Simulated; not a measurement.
# K4I4, PBE: a self-consistent calculation at fixed positions

Program: an electronic-structure code (development build), plane waves with its own PAW datasets. The cell is strained, with displaced atoms. It was generated, and needn't be a real material.

## Input

Lengths are in Å, energies in eV and positions fractional. Keys for the starting density, mixing and convergence are left out.

```yaml
crystal:
  lattice:
    - [9.298862, -0.066094, -0.027959]
    - [-0.037596, 5.306417, -0.014444]
    - [-0.019301, -0.01753, 6.455376]
  atoms:
    - { symbol: K, position: [0.807855, 0.271305, 0.046332] }
    - { symbol: K, position: [0.70511, 0.25889, 0.54475] }
    - { symbol: K, position: [0.297401, 0.75658, 0.475685] }
    - { symbol: K, position: [0.184453, 0.758643, 0.970262] }
    - { symbol: I, position: [0.082576, 0.255988, 0.251423] }
    - { symbol: I, position: [0.417735, 0.242581, 0.748476] }
    - { symbol: I, position: [0.579216, 0.762482, 0.246314] }
    - { symbol: I, position: [0.921223, 0.752743, 0.757905] }
kpoints:
  mp_grid: { grid: [2, 4, 3], shift: [0.5, 0.0, 0.5] }
magnetization:
  spin_polarized: false
scf:
  occupations: { method: fermi_dirac, width: 0.0726 }
  lower_state_search: "off"
hamiltonian:
  pseudopotentials: { kind: paw }
  xc: pbe
basis:
  ecutwfc: 420
```

## Result

- Free energy: -36212.0133 eV per cell, -4526.5017 eV per atom (its zero depends on the PAW datasets)
- Energy extrapolated to zero smearing: -36212.0133 eV per cell
- Valence electrons: 104
- k-points at the start of the run: 12
- Spin: not polarised

Electrons near each atom are the smooth valence density's integral over a sphere (radii in Å: K 1.40, I 1.40). The spheres may overlap, only waves up to 11 Å⁻¹ are summed, and the values aren't ionic charges.

| Atom | Electrons |
|---|---|
| K 1 | 7.90 |
| K 2 | 7.87 |
| K 3 | 7.87 |
| K 4 | 7.92 |
| I 5 | 15.19 |
| I 6 | 15.17 |
| I 7 | 15.16 |
| I 8 | 15.20 |

Long-wave Fourier components of the smooth valence density, as its integral over the cell times exp(-iG·r), in electrons:

| h k l | d, Å | Re | Im |
|---|---|---|---|
| 1 0 0 | 9.298 | 1.48 | -0.42 |
| 0 0 1 | 6.455 | 0.76 | 0.16 |
| 1 0 -1 | 5.318 | 9.33 | 0.89 |
| 0 1 0 | 5.306 | 0.83 | 0.04 |
| 1 0 1 | 5.288 | 9.75 | 0.60 |
| 2 0 0 | 4.649 | 7.92 | -0.35 |
| 1 -1 0 | 4.637 | -0.70 | -1.51 |
| 1 1 0 | 4.580 | -3.03 | -0.95 |
| 0 1 -1 | 4.110 | -0.06 | 0.72 |
| 0 1 1 | 4.088 | -0.66 | 1.64 |
| 2 0 -1 | 3.783 | 39.5 | -0.47 |
| 1 -1 1 | 3.769 | 45.3 | -0.33 |
| 1 -1 -1 | 3.763 | -44.0 | -2.06 |
| 2 0 1 | 3.762 | -35.7 | -0.52 |

This state isn't known to be the ground state.
